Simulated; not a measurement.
# BaMg2Si2, r2SCAN: a self-consistent calculation at fixed positions

Program: an electronic-structure code (development build), plane waves with its own PAW datasets. The cell matches entry 7222654 of the Crystallography Open Database, at 1.022 times its volume per atom.

## Input

Lengths are in Å, energies in eV and positions fractional. Keys for the starting density, mixing and convergence are left out.

```yaml
crystal:
  lattice:
    - [0.0, 4.684232, 0.0]
    - [4.684232, 0.0, 0.0]
    - [2.342116, 2.342116, -5.58582]
  atoms:
    - { symbol: Ba, position: [0.0, 0.0, 0.0] }
    - { symbol: Mg, position: [0.75, 0.25, 0.5] }
    - { symbol: Mg, position: [0.25, 0.75, 0.5] }
    - { symbol: Si, position: [0.388, 0.388, 0.224] }
    - { symbol: Si, position: [0.612, 0.612, 0.776] }
kpoints:
  mp_grid: { grid: [4, 4, 3], shift: [0.0, 0.0, 0.0] }
magnetization:
  spin_polarized: false
scf:
  occupations: { method: gaussian, width: 0.2524 }
  lower_state_search: "off"
hamiltonian:
  pseudopotentials: { kind: paw }
  xc: r2scan
basis:
  ecutwfc: 500
```

## Result

- Free energy: -11097.4146 eV per cell, -2219.4829 eV per atom (its zero depends on the PAW datasets)
- Energy extrapolated to zero smearing: -11097.3954 eV per cell
- Valence electrons: 38
- k-points at the start of the run: 17
- Spin: not polarised

Electrons near each atom are the smooth valence density's integral over a sphere (radii in Å: Ba 1.40, Mg 1.40, Si 1.40). The spheres may overlap, only waves up to 11 Å⁻¹ are summed, and the values aren't ionic charges.

| Atom | Electrons |
|---|---|
| Ba 1 | 7.39 |
| Mg 2 | 8.93 |
| Mg 3 | 8.93 |
| Si 4 | 3.23 |
| Si 5 | 3.23 |

Long-wave Fourier components of the smooth valence density, as its integral over the cell times exp(-iG·r), in electrons:

| h k l | d, Å | Re | Im |
|---|---|---|---|
| 0 0 1 | 5.586 | -9.60 | 0.00 |
| 0 1 0 | 4.320 | 2.16 | 0.00 |
| 0 1 1 | 4.320 | 2.16 | 0.00 |
| 1 0 0 | 4.320 | 2.16 | 0.00 |
| 1 0 1 | 4.320 | 2.16 | 0.00 |
| 1 1 1 | 3.312 | -8.06 | 0.00 |
| 1 -1 0 | 3.312 | -8.06 | 0.00 |
| 0 1 2 | 2.915 | 4.43 | 0.00 |
| 0 1 -1 | 2.915 | 4.43 | 0.00 |
| 1 0 2 | 2.915 | 4.43 | 0.00 |
| 1 0 -1 | 2.915 | 4.43 | 0.00 |
| 1 1 0 | 2.849 | 17.2 | 0.00 |
| 1 1 2 | 2.849 | 17.2 | 0.00 |
| 1 -1 1 | 2.849 | 17.2 | 0.00 |

This state isn't known to be the ground state.
